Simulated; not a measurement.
# FeBa15O16, LDA: a self-consistent calculation at fixed positions

Program: an electronic-structure code (development build), plane waves with its own PAW datasets. The cell is a crystal's, with a point defect. It was generated, and needn't be a real material.

## Input

Lengths are in Å, energies in eV and positions fractional. Keys for the starting density, mixing and convergence are left out.

```yaml
crystal:
  lattice:
    - [-5.5886749, 5.5886749, 5.5886749]
    - [5.5886749, -5.5886749, 5.5886749]
    - [5.5886749, 5.5886749, -5.5886749]
  atoms:
    - { symbol: Fe, position: [0.0, 0.0, 0.0], spin: 4.0 }
    - { symbol: Ba, position: [0.0, 0.25, 0.75] }
    - { symbol: Ba, position: [0.0, 0.5, 0.5] }
    - { symbol: Ba, position: [0.0, 0.75, 0.25] }
    - { symbol: Ba, position: [0.25, 0.0, 0.75] }
    - { symbol: Ba, position: [0.25, 0.25, 0.5] }
    - { symbol: Ba, position: [0.25, 0.5, 0.25] }
    - { symbol: Ba, position: [0.25, 0.75, 0.0] }
    - { symbol: Ba, position: [0.5, 0.0, 0.5] }
    - { symbol: Ba, position: [0.5, 0.25, 0.25] }
    - { symbol: Ba, position: [0.5, 0.5, 0.0] }
    - { symbol: Ba, position: [0.5, 0.75, 0.75] }
    - { symbol: Ba, position: [0.75, 0.0, 0.25] }
    - { symbol: Ba, position: [0.75, 0.25, 0.0] }
    - { symbol: Ba, position: [0.75, 0.5, 0.75] }
    - { symbol: Ba, position: [0.75, 0.75, 0.5] }
    - { symbol: O, position: [0.5, 0.5, 0.5] }
    - { symbol: O, position: [0.5, 0.75, 0.25] }
    - { symbol: O, position: [0.5, 0.0, 0.0] }
    - { symbol: O, position: [0.5, 0.25, 0.75] }
    - { symbol: O, position: [0.75, 0.5, 0.25] }
    - { symbol: O, position: [0.749251868, 0.749251868, 0.0] }
    - { symbol: O, position: [0.749251868, 0.0, 0.749251868] }
    - { symbol: O, position: [0.75, 0.25, 0.5] }
    - { symbol: O, position: [0.0, 0.5, 0.0] }
    - { symbol: O, position: [0.0, 0.749251868, 0.749251868] }
    - { symbol: O, position: [0.0, 0.0, 0.5] }
    - { symbol: O, position: [0.0, 0.250748132, 0.250748132] }
    - { symbol: O, position: [0.25, 0.5, 0.75] }
    - { symbol: O, position: [0.25, 0.75, 0.5] }
    - { symbol: O, position: [0.250748132, 0.0, 0.250748132] }
    - { symbol: O, position: [0.250748132, 0.250748132, 0.0] }
kpoints:
  mp_grid: { grid: [3, 3, 3], shift: [0.0, 0.0, 0.0] }
magnetization:
  spin_polarized: true
scf:
  occupations: { method: fermi_dirac }
hamiltonian:
  pseudopotentials: { kind: paw }
  xc: lda
basis:
  ecutwfc: 420
total_charge: 2
```

## Result

- Free energy: -100048.3513 eV per cell, -3126.5110 eV per atom (its zero depends on the PAW datasets)
- Energy extrapolated to zero smearing: -100048.0795 eV per cell
- Valence electrons: 260
- k-points at the start of the run: 4
- Spin: collinear

Electrons near each atom are the smooth valence density's integral over a sphere (radii in Å: Fe 1.40, Ba 1.40, O 0.95). The spheres may overlap, only waves up to 11 Å⁻¹ are summed, and the values aren't ionic charges. The spin moments are the program's own, from other spheres that don't overlap.

| Atom | Electrons | Spin moment, μB |
|---|---|---|
| Fe 1 | 14.44 | 3.70 |
| Ba 2 | 7.36 | 0.00 |
| Ba 3 | 7.36 | 0.00 |
| Ba 4 | 7.36 | 0.00 |
| Ba 5 | 7.36 | 0.00 |
| Ba 6 | 7.36 | 0.00 |
| Ba 7 | 7.36 | 0.00 |
| Ba 8 | 7.36 | 0.00 |
| Ba 9 | 7.36 | 0.00 |
| Ba 10 | 7.36 | 0.00 |
| Ba 11 | 7.36 | 0.00 |
| Ba 12 | 7.36 | 0.00 |
| Ba 13 | 7.36 | 0.00 |
| Ba 14 | 7.36 | 0.00 |
| Ba 15 | 7.36 | 0.00 |
| Ba 16 | 7.36 | 0.00 |
| O 17 | 5.51 | 0.01 |
| O 18 | 5.51 | 0.03 |
| O 19 | 5.51 | 0.01 |
| O 20 | 5.51 | 0.03 |
| O 21 | 5.51 | 0.03 |
| O 22 | 5.46 | 0.15 |
| O 23 | 5.46 | 0.15 |
| O 24 | 5.51 | 0.03 |
| O 25 | 5.51 | 0.01 |
| O 26 | 5.46 | 0.15 |
| O 27 | 5.51 | 0.01 |
| O 28 | 5.46 | 0.15 |
| O 29 | 5.51 | 0.03 |
| O 30 | 5.51 | 0.03 |
| O 31 | 5.46 | 0.15 |
| O 32 | 5.46 | 0.15 |

Long-wave Fourier components of the smooth valence density, as its integral over the cell times exp(-iG·r), in electrons:

| h k l | d, Å | Re | Im |
|---|---|---|---|
| 0 0 1 | 7.904 | 6.52 | 0.00 |
| 0 1 0 | 7.904 | 6.52 | 0.00 |
| 0 1 -1 | 7.904 | 6.52 | 0.00 |
| 1 0 0 | 7.904 | 6.52 | 0.00 |
| 1 0 -1 | 7.904 | 6.52 | 0.00 |
| 1 -1 0 | 7.904 | 6.52 | 0.00 |
| 1 1 -1 | 5.589 | 6.97 | 0.00 |
| 1 -1 1 | 5.589 | 6.97 | 0.00 |
| 1 -1 -1 | 5.589 | 6.97 | 0.00 |
| 0 1 1 | 4.563 | 7.32 | 0.00 |
| 0 1 -2 | 4.563 | 7.32 | 0.00 |
| 0 2 -1 | 4.563 | 7.32 | 0.00 |
| 1 0 1 | 4.563 | 7.32 | 0.00 |
| 1 0 -2 | 4.563 | 7.32 | 0.00 |

This state isn't known to be the ground state.
